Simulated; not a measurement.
# Zr2B4, r2SCAN: a self-consistent calculation at fixed positions

Program: an electronic-structure code (development build), plane waves with its own PAW datasets. The cell is a known structure type with other elements put in, at an estimated volume, with no exact symmetry. It was generated, and needn't be a real material.

## Input

Lengths are in Å, energies in eV and positions fractional. Keys for the starting density, mixing and convergence are left out.

```yaml
crystal:
  lattice:
    - [1.61395126, 2.72429328, -3.62458899]
    - [-1.66857883, 2.73190749, -0.01859182]
    - [1.65459139, 2.69990564, 3.62386996]
  atoms:
    - { symbol: Zr, position: [0.017719, 0.956442, 0.02709] }
    - { symbol: Zr, position: [0.516376, 0.960664, 0.516695] }
    - { symbol: B, position: [0.424067, 0.360994, 0.898691] }
    - { symbol: B, position: [0.902161, 0.356386, 0.409859] }
    - { symbol: B, position: [0.102769, 0.62164, 0.589785] }
    - { symbol: B, position: [0.61838, 0.63181, 0.086849] }
kpoints:
  mp_grid: { grid: [4, 6, 4], shift: [0.5, 0.0, 0.0] }
magnetization:
  spin_polarized: false
scf:
  occupations: { method: fermi_dirac, width: 0.0401 }
  lower_state_search: "off"
hamiltonian:
  pseudopotentials: { kind: paw }
  xc: r2scan
basis:
  ecutwfc: 500
```

## Result

- Free energy: -9021.8682 eV per cell, -1503.6447 eV per atom (its zero depends on the PAW datasets)
- Energy extrapolated to zero smearing: -9021.8663 eV per cell
- Valence electrons: 36
- k-points at the start of the run: 48
- Spin: not polarised

Electrons near each atom are the smooth valence density's integral over a sphere (radii in Å: Zr 1.40, B 1.15). The spheres may overlap, only waves up to 11 Å⁻¹ are summed, and the values aren't ionic charges.

| Atom | Electrons |
|---|---|
| Zr 1 | 10.22 |
| Zr 2 | 10.24 |
| B 3 | 3.13 |
| B 4 | 3.20 |
| B 5 | 3.13 |
| B 6 | 3.19 |

Long-wave Fourier components of the smooth valence density, as its integral over the cell times exp(-iG·r), in electrons:

| h k l | d, Å | Re | Im |
|---|---|---|---|
| 0 0 1 | 4.452 | -0.15 | -0.40 |
| 1 0 0 | 4.427 | -0.03 | 0.35 |
| 1 0 -1 | 3.624 | 7.42 | 1.18 |
| 1 1 0 | 2.938 | -0.02 | 0.05 |
| 0 1 1 | 2.913 | 0.15 | -0.20 |
| 0 1 0 | 2.839 | 7.13 | 2.71 |
| 1 0 1 | 2.808 | 8.66 | -2.56 |
| 1 1 1 | 2.722 | 8.18 | 0.18 |
| 1 1 -1 | 2.249 | 9.49 | 2.12 |
| 0 0 2 | 2.226 | 8.50 | -2.00 |
| 1 0 -2 | 2.224 | 0.01 | 0.70 |
| 1 -1 -1 | 2.221 | 9.58 | -2.03 |
| 2 0 -1 | 2.215 | 0.01 | -0.14 |
| 2 0 0 | 2.213 | 8.26 | -1.74 |

This state isn't known to be the ground state.
